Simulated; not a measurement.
# Sr2ZnN2, r2SCAN: a self-consistent calculation at fixed positions

Program: an electronic-structure code (development build), plane waves with its own PAW datasets. The cell is strained, with displaced atoms. It was generated, and needn't be a real material.

## Input

Lengths are in Å, energies in eV and positions fractional. Keys for the starting density, mixing and convergence are left out.

```yaml
crystal:
  lattice:
    - [-0.003601, 3.915186, 0.002173]
    - [3.920189, -0.003601, 0.004144]
    - [1.951345, 1.952148, -6.598142]
  atoms:
    - { symbol: Sr, position: [0.329762, 0.303931, 0.335543] }
    - { symbol: Sr, position: [0.669332, 0.661349, 0.694447] }
    - { symbol: Zn, position: [0.966173, 0.985057, 0.013875] }
    - { symbol: "N", position: [0.155719, 0.141635, 0.717955] }
    - { symbol: "N", position: [0.865407, 0.857658, 0.286029] }
kpoints:
  mp_grid: { grid: [5, 5, 3], shift: [0.0, 0.0, 0.5] }
magnetization:
  spin_polarized: false
scf:
  occupations: { method: fermi_dirac }
  lower_state_search: "off"
hamiltonian:
  pseudopotentials: { kind: paw }
  xc: r2scan
basis:
  ecutwfc: 500
```

## Result

- Free energy: -11208.8824 eV per cell, -2241.7765 eV per atom (its zero depends on the PAW datasets)
- Energy extrapolated to zero smearing: -11208.8822 eV per cell
- Valence electrons: 42
- k-points at the start of the run: 38
- Spin: not polarised

Electrons near each atom are the smooth valence density's integral over a sphere (radii in Å: Sr 1.40, Zn 1.40, N 1.02). The spheres may overlap, only waves up to 11 Å⁻¹ are summed, and the values aren't ionic charges.

| Atom | Electrons |
|---|---|
| Sr 1 | 8.08 |
| Sr 2 | 8.05 |
| Zn 3 | 11.83 |
| N 4 | 4.71 |
| N 5 | 4.78 |

Long-wave Fourier components of the smooth valence density, as the integral over the cell of the density times exp(-iG·r), in electrons:

| h k l | d, Å | Re | Im |
|---|---|---|---|
| 0 0 1 | 6.601 | 1.81 | -0.26 |
| 0 1 0 | 3.760 | 9.55 | 0.32 |
| 0 1 1 | 3.756 | 7.28 | -0.08 |
| 1 0 0 | 3.755 | 8.62 | 1.61 |
| 1 0 1 | 3.752 | 7.86 | 1.39 |
| 0 0 2 | 3.301 | -5.01 | -0.13 |
| 0 1 -1 | 2.930 | 10.9 | 3.24 |
| 1 0 -1 | 2.927 | 10.7 | 3.66 |
| 0 1 2 | 2.924 | 10.9 | -1.23 |
| 1 0 2 | 2.924 | 11.0 | -0.77 |
| 1 -1 0 | 2.773 | 22.7 | -0.37 |
| 1 1 1 | 2.768 | 22.5 | 1.40 |
| 1 -1 1 | 2.557 | 2.87 | 1.04 |
| 1 -1 -1 | 2.556 | 3.16 | 1.68 |

This state isn't known to be the ground state.
